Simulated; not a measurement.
# Ga2Ta8Se16, r2SCAN: a self-consistent calculation at fixed positions

Program: an electronic-structure code (development build), plane waves with its own PAW datasets. The cell is disordered. It was generated, and needn't be a real material.

## Input

Lengths are in Å, energies in eV and positions fractional. Keys for the starting density, mixing and convergence are left out.

```yaml
crystal:
  lattice:
    - [8.684883, -0.567877, 1.185089]
    - [0.693521, 8.785082, -0.223511]
    - [-0.954628, 0.437308, 8.11577]
  atoms:
    - { symbol: Ga, position: [0.321417, 0.993445, 0.217564] }
    - { symbol: Ga, position: [0.462335, 0.080759, 0.857898] }
    - { symbol: Ta, position: [0.757677, 0.768622, 0.384696] }
    - { symbol: Ta, position: [0.47129, 0.708237, 0.141356] }
    - { symbol: Ta, position: [0.879287, 0.503276, 0.631951] }
    - { symbol: Ta, position: [0.069783, 0.39366, 0.309106] }
    - { symbol: Ta, position: [0.882772, 0.123461, 0.577462] }
    - { symbol: Ta, position: [0.517796, 0.607703, 0.722082] }
    - { symbol: Ta, position: [0.815828, 0.613206, 0.012667] }
    - { symbol: Ta, position: [0.590573, 0.418285, 0.377569] }
    - { symbol: Se, position: [0.767182, 0.285874, 0.097123] }
    - { symbol: Se, position: [0.217169, 0.690656, 0.392256] }
    - { symbol: Se, position: [0.162578, 0.108071, 0.785347] }
    - { symbol: Se, position: [0.379912, 0.891005, 0.560425] }
    - { symbol: Se, position: [0.655946, 0.291893, 0.776177] }
    - { symbol: Se, position: [0.255057, 0.239545, 0.056967] }
    - { symbol: Se, position: [0.293163, 0.839867, 0.868322] }
    - { symbol: Se, position: [0.767703, 0.988911, 0.103914] }
    - { symbol: Se, position: [0.181551, 0.572354, 0.799604] }
    - { symbol: Se, position: [0.045112, 0.938982, 0.331109] }
    - { symbol: Se, position: [0.032979, 0.86691, 0.017946] }
    - { symbol: Se, position: [0.035695, 0.806631, 0.647436] }
    - { symbol: Se, position: [0.011905, 0.34497, 0.917339] }
    - { symbol: Se, position: [0.699678, 0.883404, 0.808924] }
    - { symbol: Se, position: [0.49691, 0.400659, 0.021208] }
    - { symbol: Se, position: [0.36764, 0.27828, 0.61908] }
kpoints:
  mp_grid: { grid: [2, 2, 3], shift: [0.5, 0.5, 0.5] }
magnetization:
  spin_polarized: false
scf:
  occupations: { method: methfessel_paxton, width: 0.067 }
  lower_state_search: "off"
hamiltonian:
  pseudopotentials: { kind: paw }
  xc: r2scan
basis:
  ecutwfc: 500
```

## Result

- Free energy: -174760.0058 eV per cell, -6721.5387 eV per atom (its zero depends on the PAW datasets)
- Energy extrapolated to zero smearing: -174760.0051 eV per cell
- Valence electrons: 386
- k-points at the start of the run: 6
- Spin: not polarised

Electrons near each atom are the smooth valence density's integral over a sphere (radii in Å: Ga 1.40, Ta 1.40, Se 1.40). The spheres may overlap, only waves up to 11 Å⁻¹ are summed, and the values aren't ionic charges.

| Atom | Electrons |
|---|---|
| Ga 1 | 11.82 |
| Ga 2 | 11.95 |
| Ta 3 | 10.59 |
| Ta 4 | 10.66 |
| Ta 5 | 10.69 |
| Ta 6 | 10.57 |
| Ta 7 | 10.61 |
| Ta 8 | 10.64 |
| Ta 9 | 10.65 |
| Ta 10 | 10.59 |
| Se 11 | 15.01 |
| Se 12 | 14.87 |
| Se 13 | 15.04 |
| Se 14 | 14.90 |
| Se 15 | 15.03 |
| Se 16 | 15.11 |
| Se 17 | 15.13 |
| Se 18 | 14.90 |
| Se 19 | 14.94 |
| Se 20 | 14.99 |
| Se 21 | 14.96 |
| Se 22 | 14.91 |
| Se 23 | 15.00 |
| Se 24 | 14.87 |
| Se 25 | 15.04 |
| Se 26 | 14.86 |

Long-wave Fourier components of the smooth valence density, as its integral over the cell times exp(-iG·r), in electrons:

| h k l | d, Å | Re | Im |
|---|---|---|---|
| 0 1 0 | 8.813 | 18.8 | 6.86 |
| 1 0 0 | 8.782 | 8.58 | -22.7 |
| 0 0 1 | 8.181 | 41.6 | 41.4 |
| 1 1 0 | 6.251 | 25.8 | -3.94 |
| 1 -1 0 | 6.191 | -0.68 | -32.1 |
| 0 1 1 | 6.053 | 11.7 | -30.1 |
| 1 0 1 | 6.031 | 4.64 | 1.34 |
| 1 0 -1 | 5.942 | -17.8 | 20.1 |
| 0 1 -1 | 5.941 | -4.82 | -26.5 |
| 1 1 1 | 5.025 | -15.7 | -15.8 |
| 1 -1 -1 | 4.943 | -1.12 | 21.2 |
| 1 -1 1 | 4.930 | 13.7 | -10.6 |
| 1 1 -1 | 4.911 | -5.83 | 12.9 |
| 0 2 0 | 4.407 | -19.2 | 56.3 |

This state isn't known to be the ground state.
